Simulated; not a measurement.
# ReCs2Cl6, r2SCAN: a self-consistent calculation at fixed positions

Program: an electronic-structure code (development build), plane waves with its own PAW datasets. The cell is a known structure type with other elements put in, at an estimated volume. It was generated, and needn't be a real material.

## Input

Lengths are in Å, energies in eV and positions fractional. Keys for the starting density, mixing and convergence are left out.

```yaml
crystal:
  lattice:
    - [0.0, 5.11859, 5.11859]
    - [5.11859, 0.0, 5.11859]
    - [5.11859, 5.11859, 0.0]
  atoms:
    - { symbol: Re, position: [0.0, 0.0, 0.0] }
    - { symbol: Cs, position: [0.25, 0.25, 0.25] }
    - { symbol: Cs, position: [0.75, 0.75, 0.75] }
    - { symbol: Cl, position: [0.76, 0.24, 0.24] }
    - { symbol: Cl, position: [0.24, 0.76, 0.24] }
    - { symbol: Cl, position: [0.24, 0.76, 0.76] }
    - { symbol: Cl, position: [0.76, 0.24, 0.76] }
    - { symbol: Cl, position: [0.24, 0.24, 0.76] }
    - { symbol: Cl, position: [0.76, 0.76, 0.24] }
kpoints:
  mp_grid: { grid: [3, 3, 3], shift: [0.0, 0.0, 0.0] }
magnetization:
  spin_polarized: false
scf:
  occupations: { method: gaussian, width: 0.0637 }
  lower_state_search: "off"
hamiltonian:
  pseudopotentials: { kind: paw }
  xc: r2scan
basis:
  ecutwfc: 500
```

## Result

- Free energy: -28766.7723 eV per cell, -3196.3080 eV per atom (its zero depends on the PAW datasets)
- Energy extrapolated to zero smearing: -28766.7555 eV per cell
- Valence electrons: 75
- k-points at the start of the run: 4
- Spin: not polarised

Electrons near each atom are the smooth valence density's integral over a sphere (radii in Å: Re 1.40, Cs 1.40, Cl 1.28). The spheres may overlap, only waves up to 11 Å⁻¹ are summed, and the values aren't ionic charges.

| Atom | Electrons |
|---|---|
| Re 1 | 13.28 |
| Cs 2 | 6.68 |
| Cs 3 | 6.68 |
| Cl 4 | 6.21 |
| Cl 5 | 6.21 |
| Cl 6 | 6.21 |
| Cl 7 | 6.21 |
| Cl 8 | 6.21 |
| Cl 9 | 6.21 |

Long-wave Fourier components of the smooth valence density, as its integral over the cell times exp(-iG·r), in electrons:

| h k l | d, Å | Re | Im |
|---|---|---|---|
| 0 0 1 | 5.910 | 14.7 | 0.00 |
| 0 1 0 | 5.910 | 14.7 | 0.00 |
| 1 0 0 | 5.910 | 14.7 | 0.00 |
| 1 1 1 | 5.910 | 14.7 | 0.00 |
| 0 1 1 | 5.119 | 11.1 | 0.00 |
| 1 0 1 | 5.119 | 11.1 | 0.00 |
| 1 1 0 | 5.119 | 11.1 | 0.00 |
| 0 1 -1 | 3.619 | 9.08 | 0.00 |
| 1 0 -1 | 3.619 | 9.08 | 0.00 |
| 1 1 2 | 3.619 | 9.08 | 0.00 |
| 1 2 1 | 3.619 | 9.08 | 0.00 |
| 1 -1 0 | 3.619 | 9.08 | 0.00 |
| 2 1 1 | 3.619 | 9.08 | 0.00 |
| 0 1 2 | 3.087 | 7.85 | 0.00 |

This state isn't known to be the ground state.
